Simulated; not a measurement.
# Rh3Sc, a composed functional: a self-consistent calculation at fixed positions

Program: an electronic-structure code (development build), plane waves with its own PAW datasets. The cell matches entry 2310176 of the Crystallography Open Database, at 0.993 times its volume per atom.

## Input

Lengths are in Å, energies in eV and positions fractional. Keys for the starting density, mixing and convergence are left out.

```yaml
crystal:
  lattice:
    - [3.89030865, 0.0, 0.0]
    - [0.0, 3.89030865, 0.0]
    - [0.0, 0.0, 3.89030865]
  atoms:
    - { symbol: Rh, position: [0.0, 0.5, 0.5] }
    - { symbol: Rh, position: [0.5, 0.0, 0.5] }
    - { symbol: Rh, position: [0.5, 0.5, 0.0] }
    - { symbol: Sc, position: [0.0, 0.0, 0.0] }
kpoints:
  mp_grid: { grid: [5, 5, 5], shift: [0.0, 0.0, 0.0] }
magnetization:
  spin_polarized: false
scf:
  occupations: { method: fermi_dirac }
  lower_state_search: "off"
hamiltonian:
  pseudopotentials: { kind: paw }
  xc: { exchange: slater, correlation: vwn5 }
basis:
  ecutwfc: 420
```

## Result

- Free energy: -20929.1518 eV per cell, -5232.2879 eV per atom (its zero depends on the PAW datasets)
- Energy extrapolated to zero smearing: -20929.0901 eV per cell
- Valence electrons: 62
- k-points at the start of the run: 10
- Spin: not polarised

Electrons near each atom are the smooth valence density's integral over a sphere (radii in Å: Rh 1.40, Sc 1.40). The spheres may overlap, only waves up to 11 Å⁻¹ are summed, and the values aren't ionic charges.

| Atom | Electrons |
|---|---|
| Rh 1 | 16.39 |
| Rh 2 | 16.39 |
| Rh 3 | 16.39 |
| Sc 4 | 9.96 |

Long-wave Fourier components of the smooth valence density, as its integral over the cell times exp(-iG·r), in electrons:

| h k l | d, Å | Re | Im |
|---|---|---|---|
| 0 0 1 | 3.890 | -5.07 | 0.00 |
| 0 1 0 | 3.890 | -5.07 | 0.00 |
| 1 0 0 | 3.890 | -5.07 | 0.00 |
| 0 1 1 | 2.751 | -4.02 | 0.00 |
| 0 1 -1 | 2.751 | -4.02 | 0.00 |
| 1 0 1 | 2.751 | -4.02 | 0.00 |
| 1 0 -1 | 2.751 | -4.02 | 0.00 |
| 1 1 0 | 2.751 | -4.02 | 0.00 |
| 1 -1 0 | 2.751 | -4.02 | 0.00 |
| 1 1 1 | 2.246 | 28.2 | 0.00 |
| 1 1 -1 | 2.246 | 28.2 | 0.00 |
| 1 -1 1 | 2.246 | 28.2 | 0.00 |
| 1 -1 -1 | 2.246 | 28.2 | 0.00 |
| 0 0 2 | 1.945 | 22.9 | 0.00 |

This state isn't known to be the ground state.
